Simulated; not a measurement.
# Os3W, a composed functional: a self-consistent calculation at fixed positions

Program: an electronic-structure code (development build), plane waves with its own PAW datasets. The cell is a known structure type with other elements put in, at an estimated volume. It was generated, and needn't be a real material.

## Input

Lengths are in Å, energies in eV and positions fractional. Keys for the starting density, mixing and convergence are left out.

```yaml
crystal:
  lattice:
    - [3.86953286, 0.0, 0.0]
    - [0.0, 3.86953286, 0.0]
    - [0.0, 0.0, 3.86953286]
  atoms:
    - { symbol: Os, position: [0.0, 0.5, 0.5] }
    - { symbol: Os, position: [0.5, 0.0, 0.5] }
    - { symbol: Os, position: [0.5, 0.5, 0.0] }
    - { symbol: W, position: [0.0, 0.0, 0.0] }
kpoints:
  mp_grid: { grid: [5, 5, 5], shift: [0.0, 0.0, 0.0] }
magnetization:
  spin_polarized: false
scf:
  occupations: { method: fermi_dirac, width: 0.0985 }
  lower_state_search: "off"
hamiltonian:
  pseudopotentials: { kind: paw }
  xc: { exchange: { b88: 0.87, pbe: 0.13 }, correlation: lyp }
basis:
  ecutwfc: 420
```

## Result

- Free energy: -44617.1252 eV per cell, -11154.2813 eV per atom (its zero depends on the PAW datasets)
- Energy extrapolated to zero smearing: -44617.0773 eV per cell
- Valence electrons: 62
- k-points at the start of the run: 10
- Spin: not polarised

Electrons near each atom are the smooth valence density's integral over a sphere (radii in Å: Os 1.40, W 1.40). The spheres may overlap, only waves up to 11 Å⁻¹ are summed, and the values aren't ionic charges.

| Atom | Electrons |
|---|---|
| Os 1 | 15.20 |
| Os 2 | 15.20 |
| Os 3 | 15.20 |
| W 4 | 12.74 |

Long-wave Fourier components of the smooth valence density, as its integral over the cell times exp(-iG·r), in electrons:

| h k l | d, Å | Re | Im |
|---|---|---|---|
| 0 0 1 | 3.869 | -1.92 | 0.00 |
| 0 1 0 | 3.869 | -1.92 | 0.00 |
| 1 0 0 | 3.869 | -1.92 | 0.00 |
| 0 1 1 | 2.736 | -1.69 | 0.00 |
| 0 1 -1 | 2.736 | -1.69 | 0.00 |
| 1 0 1 | 2.736 | -1.69 | 0.00 |
| 1 0 -1 | 2.736 | -1.69 | 0.00 |
| 1 1 0 | 2.736 | -1.69 | 0.00 |
| 1 -1 0 | 2.736 | -1.69 | 0.00 |
| 1 1 1 | 2.234 | 23.3 | 0.00 |
| 1 1 -1 | 2.234 | 23.3 | 0.00 |
| 1 -1 1 | 2.234 | 23.3 | 0.00 |
| 1 -1 -1 | 2.234 | 23.3 | 0.00 |
| 0 0 2 | 1.935 | 17.9 | 0.00 |

This state isn't known to be the ground state.
